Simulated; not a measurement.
# DyBrBi2O4, r2SCAN: a self-consistent calculation at fixed positions

Program: an electronic-structure code (development build), plane waves with its own PAW datasets. The cell is a slab in vacuum. It was generated, and needn't be a real material.

## Input

Lengths are in Å, energies in eV and positions fractional. Keys for the starting density, mixing and convergence are left out.

```yaml
crystal:
  lattice:
    - [5.598253, 0.0, 0.0]
    - [0.019971, -9.299399, 0.0]
    - [0.0, 0.0, 18.44922513]
  atoms:
    - { symbol: Dy, position: [0.361654, 0.995356, 0.53677388], spin: 5.0 }
    - { symbol: Br, position: [0.372999, 0.491546, 0.53470735], spin: 0.0 }
    - { symbol: Bi, position: [0.869924, 0.722761, 0.53927604], spin: 0.0 }
    - { symbol: Bi, position: [0.873042, 0.276784, 0.53648668], spin: 0.0 }
    - { symbol: O, position: [0.630834, 0.844763, 0.46219228], spin: 0.0 }
    - { symbol: O, position: [0.123745, 0.852091, 0.46340569], spin: 0.0 }
    - { symbol: O, position: [0.637096, 0.149412, 0.46072396], spin: 0.0 }
    - { symbol: O, position: [0.138861, 0.147721, 0.46427185], spin: 0.0 }
kpoints:
  mp_grid: { grid: [3, 2, 1], shift: [0.5, 0.0, 0.0] }
magnetization:
  spin_polarized: true
scf:
  occupations: { method: gaussian, width: 0.041 }
hamiltonian:
  pseudopotentials: { kind: paw }
  xc: r2scan
efield:
  axis: 3
  dipole_correction: true
  amplitude: 0.192
basis:
  ecutwfc: 500
```

## Result

- Free energy: -40500.4545 eV per cell, -5062.5568 eV per atom (its zero depends on the PAW datasets)
- Energy extrapolated to zero smearing: -40500.4545 eV per cell
- Valence electrons: 81
- k-points at the start of the run: 4
- Spin: collinear
- Total spin moment of the cell: about 7.7 μB

Electrons near each atom are the smooth valence density's integral over a sphere (radii in Å: Dy 1.40, Br 1.40, Bi 1.40, O 0.95). The spheres may overlap, only waves up to 11 Å⁻¹ are summed, and the values aren't ionic charges. The spin moments are the program's own, from other spheres that don't overlap.

| Atom | Electrons | Spin moment, μB |
|---|---|---|
| Dy 1 | 17.64 | 4.78 |
| Br 2 | 6.00 | 0.01 |
| Bi 3 | 12.60 | 0.04 |
| Bi 4 | 12.59 | 0.03 |
| O 5 | 5.38 | 0.52 |
| O 6 | 5.39 | 0.50 |
| O 7 | 5.37 | 0.57 |
| O 8 | 5.40 | 0.48 |

Long-wave Fourier components of the smooth valence density, as the integral over the cell of the density times exp(-iG·r), in electrons:

| h k l | d, Å | Re | Im |
|---|---|---|---|
| 0 0 1 | 18.449 | -77.5 | 6.93 |
| 0 1 0 | 9.299 | 21.3 | 0.32 |
| 0 0 2 | 9.225 | 67.8 | -12.5 |
| 0 1 1 | 8.304 | -20.8 | -1.95 |
| 0 1 -1 | 8.304 | -20.3 | 1.42 |
| 0 1 2 | 6.549 | 19.0 | 3.17 |
| 0 1 -2 | 6.549 | 18.1 | -2.97 |
| 0 0 3 | 6.150 | -53.8 | 15.9 |
| 1 0 0 | 5.598 | 2.00 | 0.63 |
| 1 0 1 | 5.357 | -2.05 | 0.25 |
| 1 0 -1 | 5.357 | -1.64 | -1.18 |
| 0 1 3 | 5.130 | -16.0 | -3.79 |
| 0 1 -3 | 5.130 | -14.9 | 4.02 |
| 1 1 0 | 4.801 | -9.08 | -11.3 |

This state isn't known to be the ground state. An open f shell has many self-consistent states, and a run often ends in a higher one.
